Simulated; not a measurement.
# La2Ni2O5, revPBE: a self-consistent calculation at fixed positions

Program: an electronic-structure code (development build), plane waves with its own PAW datasets. The cell is a crystal's, with a point defect. It was generated, and needn't be a real material.

## Input

Lengths are in Å, energies in eV and positions fractional. Keys for the starting density, mixing and convergence are left out.

```yaml
crystal:
  lattice:
    - [2.60123, 1.530215, 4.285778]
    - [-2.813833, 1.586677, 4.398172]
    - [-0.057404, -3.024102, 4.308524]
  atoms:
    - { symbol: La, position: [0.247821, 0.308388, 0.221561] }
    - { symbol: La, position: [0.776155, 0.753297, 0.757519] }
    - { symbol: Ni, position: [0.987975, 0.006399, 0.012296] }
    - { symbol: Ni, position: [0.567223, 0.452536, 0.555962] }
    - { symbol: O, position: [0.816178, 0.706886, 0.216441] }
    - { symbol: O, position: [0.233817, 0.751039, 0.75547] }
    - { symbol: O, position: [0.208122, 0.327977, 0.713871] }
    - { symbol: O, position: [0.74391, 0.200248, 0.305901] }
    - { symbol: O, position: [0.255132, 0.823952, 0.180473] }
kpoints:
  mp_grid: { grid: [4, 4, 4], shift: [0.0, 0.0, 0.0] }
magnetization:
  spin_polarized: false
scf:
  occupations: { method: gaussian, width: 0.0147 }
  lower_state_search: "off"
hamiltonian:
  pseudopotentials: { kind: paw }
  xc: revpbe
basis:
  ecutwfc: 420
```

## Result

- Free energy: -27047.7134 eV per cell, -3005.3015 eV per atom (its zero depends on the PAW datasets)
- Energy extrapolated to zero smearing: -27047.7125 eV per cell
- Valence electrons: 88
- k-points at the start of the run: 36
- Spin: not polarised

Electrons near each atom are the smooth valence density's integral over a sphere (radii in Å: La 1.40, Ni 1.38, O 0.95). The spheres may overlap, only waves up to 11 Å⁻¹ are summed, and the values aren't ionic charges.

| Atom | Electrons |
|---|---|
| La 1 | 8.32 |
| La 2 | 8.36 |
| Ni 3 | 19.18 |
| Ni 4 | 18.09 |
| O 5 | 5.77 |
| O 6 | 5.70 |
| O 7 | 5.68 |
| O 8 | 5.71 |
| O 9 | 5.77 |

Long-wave Fourier components of the smooth valence density, as its integral over the cell times exp(-iG·r), in electrons:

| h k l | d, Å | Re | Im |
|---|---|---|---|
| 0 1 0 | 4.483 | -1.53 | 0.68 |
| 1 1 1 | 4.328 | 0.26 | 1.20 |
| 1 0 0 | 4.312 | 6.07 | 1.86 |
| 0 0 1 | 4.302 | 2.80 | -0.17 |
| 0 1 1 | 3.814 | 22.7 | 0.20 |
| 1 1 0 | 3.768 | 23.0 | 3.32 |
| 1 0 1 | 3.732 | 28.8 | -12.1 |
| 1 2 1 | 2.726 | 19.6 | -9.07 |
| 1 -1 0 | 2.705 | 22.9 | -7.12 |
| 0 1 -1 | 2.684 | 26.4 | 15.0 |
| 1 0 -1 | 2.637 | 19.8 | -1.60 |
| 1 1 2 | 2.631 | 23.3 | -9.83 |
| 2 1 1 | 2.621 | 22.6 | -9.65 |
| 0 2 1 | 2.338 | -3.29 | -2.03 |

This state isn't known to be the ground state.
